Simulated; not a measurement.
# GaSb, PBE: a self-consistent calculation at fixed positions

Program: an electronic-structure code (development build), plane waves with its own PAW datasets. The cell is a known structure type with other elements put in, then strained and with its atoms displaced. It was generated, and needn't be a real material.

## Input

Lengths are in Å, energies in eV and positions fractional. Keys for the starting density, mixing and convergence are left out.

```yaml
crystal:
  lattice:
    - [3.593817, -0.007223, -0.002527]
    - [-0.007223, 3.550594, 0.012631]
    - [-0.002527, 0.012631, 3.567331]
  atoms:
    - { symbol: Ga, position: [0.010959, 0.986312, 0.923333] }
    - { symbol: Sb, position: [0.475399, 0.470289, 0.467765] }
kpoints:
  mp_grid: { grid: [5, 5, 5], shift: [0.0, 0.0, 0.5] }
magnetization:
  spin_polarized: false
scf:
  occupations: { method: fermi_dirac }
  lower_state_search: "off"
hamiltonian:
  pseudopotentials: { kind: paw }
  xc: pbe
basis:
  ecutwfc: 420
```

## Result

- Free energy: -10267.2553 eV per cell, -5133.6277 eV per atom (its zero depends on the PAW datasets)
- Energy extrapolated to zero smearing: -10267.2404 eV per cell
- Valence electrons: 28
- k-points at the start of the run: 63
- Spin: not polarised

Electrons near each atom are the smooth valence density's integral over a sphere (radii in Å: Ga 1.40, Sb 1.40). The spheres may overlap, only waves up to 11 Å⁻¹ are summed, and the values aren't ionic charges.

| Atom | Electrons |
|---|---|
| Ga 1 | 11.82 |
| Sb 2 | 13.02 |

Long-wave Fourier components of the smooth valence density, as its integral over the cell times exp(-iG·r), in electrons:

| h k l | d, Å | Re | Im |
|---|---|---|---|
| 1 0 0 | 3.594 | -0.12 | -2.24 |
| 0 0 1 | 3.567 | -1.10 | 2.54 |
| 0 1 0 | 3.550 | -0.05 | -1.02 |
| 1 0 -1 | 2.534 | 14.5 | -4.64 |
| 1 -1 0 | 2.531 | 15.6 | -1.50 |
| 1 0 1 | 2.530 | 14.6 | 5.92 |
| 0 1 1 | 2.526 | 13.9 | 7.26 |
| 1 1 0 | 2.521 | 15.2 | 2.65 |
| 0 1 -1 | 2.508 | 15.0 | -3.25 |
| 1 -1 -1 | 2.070 | -0.20 | -2.81 |
| 1 1 1 | 2.062 | 1.04 | 0.26 |
| 1 -1 1 | 2.058 | 0.75 | 1.25 |
| 1 1 -1 | 2.055 | 0.35 | -3.99 |
| 2 0 0 | 1.797 | 11.1 | 0.68 |

This state isn't known to be the ground state.
